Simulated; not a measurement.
# C4Ga2Cd, PBE: a self-consistent calculation at fixed positions

Program: an electronic-structure code (development build), plane waves with its own PAW datasets. The cell is a known structure type with other elements put in, then strained and with its atoms displaced. It was generated, and needn't be a real material.

## Input

Lengths are in Å, energies in eV and positions fractional. Keys for the starting density, mixing and convergence are left out.

```yaml
crystal:
  lattice:
    - [-0.059774, 4.739823, 0.082778]
    - [4.641761, -0.059774, 0.011623]
    - [2.280135, 2.262695, -4.212388]
  atoms:
    - { symbol: C, position: [0.359726, 0.386965, 0.767924] }
    - { symbol: C, position: [0.637834, 0.109388, 0.26272] }
    - { symbol: C, position: [0.887532, 0.909496, 0.722438] }
    - { symbol: C, position: [0.135507, 0.58528, 0.272747] }
    - { symbol: Ga, position: [0.755504, 0.247767, 0.501801] }
    - { symbol: Ga, position: [0.496691, 0.518034, 0.989631] }
    - { symbol: Cd, position: [0.977628, 0.990792, 0.010928] }
kpoints:
  mp_grid: { grid: [4, 5, 4], shift: [0.5, 0.5, 0.0] }
magnetization:
  spin_polarized: false
scf:
  occupations: { method: fermi_dirac }
  lower_state_search: "off"
hamiltonian:
  pseudopotentials: { kind: paw }
  xc: pbe
basis:
  ecutwfc: 420
```

## Result

- Free energy: -16806.8631 eV per cell, -2400.9804 eV per atom (its zero depends on the PAW datasets)
- Energy extrapolated to zero smearing: -16806.7937 eV per cell
- Valence electrons: 62
- k-points at the start of the run: 40
- Spin: not polarised

Electrons near each atom are the smooth valence density's integral over a sphere (radii in Å: C 1.06, Ga 1.40, Cd 1.40). The spheres may overlap, only waves up to 11 Å⁻¹ are summed, and the values aren't ionic charges.

| Atom | Electrons |
|---|---|
| C 1 | 3.60 |
| C 2 | 3.68 |
| C 3 | 3.76 |
| C 4 | 3.61 |
| Ga 5 | 13.18 |
| Ga 6 | 12.93 |
| Cd 7 | 19.62 |

Long-wave Fourier components of the smooth valence density, as its integral over the cell times exp(-iG·r), in electrons:

| h k l | d, Å | Re | Im |
|---|---|---|---|
| 0 0 1 | 4.258 | 15.1 | -0.30 |
| 1 0 0 | 4.203 | 6.07 | 12.1 |
| 0 1 0 | 4.085 | 5.55 | -8.99 |
| 1 0 1 | 4.078 | 4.56 | -10.2 |
| 0 1 1 | 4.065 | 4.79 | 10.6 |
| 1 -1 0 | 3.358 | 14.3 | 5.02 |
| 1 1 1 | 3.273 | 14.0 | 2.38 |
| 1 -1 -1 | 2.664 | 28.9 | -5.77 |
| 1 1 0 | 2.632 | 28.8 | 9.22 |
| 1 -1 1 | 2.610 | 29.2 | 8.77 |
| 1 1 2 | 2.560 | 27.6 | -6.79 |
| 1 0 -1 | 2.474 | 2.27 | -5.90 |
| 0 1 -1 | 2.428 | 2.85 | 10.3 |
| 0 1 2 | 2.415 | 3.66 | -9.62 |

This state isn't known to be the ground state.
